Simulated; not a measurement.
# Lu8Zn4Ga4, RPBE: a self-consistent calculation at fixed positions

Program: an electronic-structure code (development build), plane waves with its own PAW datasets. The cell is a known structure type with other elements put in, at an estimated volume. It was generated, and needn't be a real material.

## Input

Lengths are in Å, energies in eV and positions fractional. Keys for the starting density, mixing and convergence are left out.

```yaml
crystal:
  lattice:
    - [4.879339, 0.0, 0.0]
    - [-2.439669, 4.225632, 0.0]
    - [0.0, 0.0, 18.896955]
  atoms:
    - { symbol: Lu, position: [0.3333, 0.6667, 0.042] }
    - { symbol: Lu, position: [0.6667, 0.3333, 0.958] }
    - { symbol: Zn, position: [0.0, 0.0, 0.385] }
    - { symbol: Zn, position: [0.0, 0.0, 0.615] }
    - { symbol: Lu, position: [0.3333, 0.6667, 0.542] }
    - { symbol: Lu, position: [0.6667, 0.3333, 0.458] }
    - { symbol: Zn, position: [0.0, 0.0, 0.135] }
    - { symbol: Zn, position: [0.0, 0.0, 0.865] }
    - { symbol: Ga, position: [0.3333, 0.6667, 0.875] }
    - { symbol: Ga, position: [0.6667, 0.3333, 0.125] }
    - { symbol: Lu, position: [0.3333, 0.6667, 0.708] }
    - { symbol: Lu, position: [0.6667, 0.3333, 0.292] }
    - { symbol: Lu, position: [0.3333, 0.6667, 0.208] }
    - { symbol: Lu, position: [0.6667, 0.3333, 0.792] }
    - { symbol: Ga, position: [0.3333, 0.6667, 0.375] }
    - { symbol: Ga, position: [0.6667, 0.3333, 0.625] }
kpoints:
  mp_grid: { grid: [4, 4, 1], shift: [0.0, 0.0, 0.0] }
magnetization:
  spin_polarized: false
scf:
  occupations: { method: fermi_dirac }
  lower_state_search: "off"
hamiltonian:
  pseudopotentials: { kind: paw }
  xc: rpbe
basis:
  ecutwfc: 420
```

## Result

- Free energy: -146411.4125 eV per cell, -9150.7133 eV per atom (its zero depends on the PAW datasets)
- Energy extrapolated to zero smearing: -146411.1878 eV per cell
- Valence electrons: 300
- k-points at the start of the run: 7
- Spin: not polarised

Electrons near each atom are the smooth valence density's integral over a sphere (radii in Å: Lu 1.40, Zn 1.40, Ga 1.40). The spheres may overlap, only waves up to 11 Å⁻¹ are summed, and the values aren't ionic charges.

| Atom | Electrons |
|---|---|
| Lu 1 | 22.84 |
| Lu 2 | 22.84 |
| Zn 3 | 11.06 |
| Zn 4 | 11.06 |
| Lu 5 | 22.87 |
| Lu 6 | 22.87 |
| Zn 7 | 11.06 |
| Zn 8 | 11.06 |
| Ga 9 | 11.96 |
| Ga 10 | 11.96 |
| Lu 11 | 22.82 |
| Lu 12 | 22.82 |
| Lu 13 | 22.88 |
| Lu 14 | 22.88 |
| Ga 15 | 11.97 |
| Ga 16 | 11.97 |

Long-wave Fourier components of the smooth valence density, as its integral over the cell times exp(-iG·r), in electrons:

| h k l | d, Å | Re | Im |
|---|---|---|---|
| 0 0 1 | 18.897 | -2.11 | 0.00 |
| 0 0 3 | 6.299 | -5.82 | 0.00 |
| 0 0 4 | 4.724 | -1.32 | 0.00 |
| 0 1 0 | 4.226 | -62.2 | 0.00 |
| 1 0 0 | 4.226 | -62.2 | 0.00 |
| 1 -1 0 | 4.226 | -62.3 | 0.00 |
| 0 1 1 | 4.124 | -1.71 | 0.00 |
| 0 1 -1 | 4.124 | -1.74 | 0.00 |
| 1 0 1 | 4.124 | -1.74 | 0.00 |
| 1 0 -1 | 4.124 | -1.71 | 0.00 |
| 1 -1 1 | 4.124 | -1.71 | 0.00 |
| 1 -1 -1 | 4.124 | -1.74 | 0.00 |
| 0 1 2 | 3.857 | 32.1 | 0.00 |
| 0 1 -2 | 3.857 | -32.1 | 0.00 |

This state isn't known to be the ground state.
